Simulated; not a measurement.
# YNaS2, a composed functional: a self-consistent calculation at fixed positions

Program: an electronic-structure code (development build), plane waves with its own PAW datasets. The cell is strained, with displaced atoms. It was generated, and needn't be a real material.

## Input

Lengths are in Å, energies in eV and positions fractional. Keys for the starting density, mixing and convergence are left out.

```yaml
crystal:
  lattice:
    - [3.994261, 0.066112, 0.056999]
    - [-1.939875, 3.348793, -0.030766]
    - [-1.882735, 1.089852, 6.585867]
  atoms:
    - { symbol: "Y", position: [0.454057, 0.40319, 0.517114] }
    - { symbol: Na, position: [0.007362, 0.044336, 0.988153] }
    - { symbol: S, position: [0.225945, 0.769163, 0.714507] }
    - { symbol: S, position: [0.755743, 0.317019, 0.28754] }
kpoints:
  mp_grid: { grid: [5, 5, 3], shift: [0.5, 0.0, 0.0] }
magnetization:
  spin_polarized: false
scf:
  occupations: { method: fermi_dirac }
  lower_state_search: "off"
hamiltonian:
  pseudopotentials: { kind: paw }
  xc: { exchange: r2scan, correlation: pbe }
basis:
  ecutwfc: 500
```

## Result

- Free energy: -7167.4512 eV per cell, -1791.8628 eV per atom (its zero depends on the PAW datasets)
- Energy extrapolated to zero smearing: -7167.4512 eV per cell
- Valence electrons: 32
- k-points at the start of the run: 38
- Spin: not polarised

Electrons near each atom are the smooth valence density's integral over a sphere (radii in Å: Y 1.40, Na 1.40, S 1.32). The spheres may overlap, only waves up to 11 Å⁻¹ are summed, and the values aren't ionic charges.

| Atom | Electrons |
|---|---|
| Y 1 | 9.09 |
| Na 2 | 8.23 |
| S 3 | 5.60 |
| S 4 | 5.50 |

Long-wave Fourier components of the smooth valence density, as its integral over the cell times exp(-iG·r), in electrons:

| h k l | d, Å | Re | Im |
|---|---|---|---|
| 0 0 1 | 6.613 | -3.18 | 1.54 |
| 1 0 0 | 3.450 | 1.82 | -2.03 |
| 0 1 0 | 3.333 | 0.97 | -5.00 |
| 1 -1 -1 | 3.325 | 2.87 | 2.95 |
| 0 0 2 | 3.307 | 6.86 | -0.15 |
| 1 0 -1 | 3.267 | 5.92 | 0.98 |
| 1 -1 0 | 3.231 | 6.24 | -2.23 |
| 0 1 1 | 3.198 | 6.23 | 2.92 |
| 1 0 1 | 2.886 | 16.4 | 1.34 |
| 0 1 -1 | 2.796 | 14.3 | -0.35 |
| 1 -1 -2 | 2.765 | 14.9 | 1.41 |
| 1 -1 1 | 2.609 | 2.64 | 4.00 |
| 1 0 -2 | 2.589 | 3.82 | -3.21 |
| 0 1 2 | 2.571 | 4.30 | -3.19 |

This state isn't known to be the ground state.
